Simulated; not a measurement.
# Si2ThOs2, PBE: a self-consistent calculation at fixed positions

Program: an electronic-structure code (development build), plane waves with its own PAW datasets. The cell matches entry 1538228 of the Crystallography Open Database, at 0.977 times its volume per atom.

## Input

Lengths are in Å, energies in eV and positions fractional. Keys for the starting density, mixing and convergence are left out.

```yaml
crystal:
  lattice:
    - [0.0, 4.157076, 0.0]
    - [4.157076, 0.0, 0.0]
    - [2.078538, 2.078538, -4.866806]
  atoms:
    - { symbol: Si, position: [0.375, 0.375, 0.25] }
    - { symbol: Si, position: [0.625, 0.625, 0.75] }
    - { symbol: Th, position: [0.0, 0.0, 0.0] }
    - { symbol: Os, position: [0.75, 0.25, 0.5] }
    - { symbol: Os, position: [0.25, 0.75, 0.5] }
kpoints:
  mp_grid: { grid: [5, 5, 4], shift: [0.5, 0.5, 0.0] }
magnetization:
  spin_polarized: false
scf:
  occupations: { method: fermi_dirac }
  lower_state_search: "off"
hamiltonian:
  pseudopotentials: { kind: paw }
  xc: pbe
basis:
  ecutwfc: 420
```

## Result

- Free energy: -37278.0920 eV per cell, -7455.6184 eV per atom (its zero depends on the PAW datasets)
- Energy extrapolated to zero smearing: -37278.0441 eV per cell
- Valence electrons: 52
- k-points at the start of the run: 33
- Spin: not polarised

Electrons near each atom are the smooth valence density's integral over a sphere (radii in Å: Si 1.40, Th 1.40, Os 1.40). The spheres may overlap, only waves up to 11 Å⁻¹ are summed, and the values aren't ionic charges.

| Atom | Electrons |
|---|---|
| Si 1 | 4.16 |
| Si 2 | 4.16 |
| Th 3 | 8.60 |
| Os 4 | 15.18 |
| Os 5 | 15.18 |

Long-wave Fourier components of the smooth valence density, as its integral over the cell times exp(-iG·r), in electrons:

| h k l | d, Å | Re | Im |
|---|---|---|---|
| 0 0 1 | 4.867 | -18.1 | 0.00 |
| 0 1 0 | 3.823 | 3.16 | 0.00 |
| 0 1 1 | 3.823 | 3.16 | 0.00 |
| 1 0 0 | 3.823 | 3.16 | 0.00 |
| 1 0 1 | 3.823 | 3.16 | 0.00 |
| 1 1 1 | 2.939 | -12.2 | 0.00 |
| 1 -1 0 | 2.939 | -12.2 | 0.00 |
| 0 1 2 | 2.558 | 3.47 | 0.00 |
| 0 1 -1 | 2.558 | 3.48 | 0.00 |
| 1 0 2 | 2.558 | 3.47 | 0.00 |
| 1 0 -1 | 2.558 | 3.48 | 0.00 |
| 1 1 0 | 2.516 | 17.2 | 0.00 |
| 1 1 2 | 2.516 | 17.2 | 0.00 |
| 1 -1 1 | 2.516 | 17.2 | 0.00 |

This state isn't known to be the ground state.
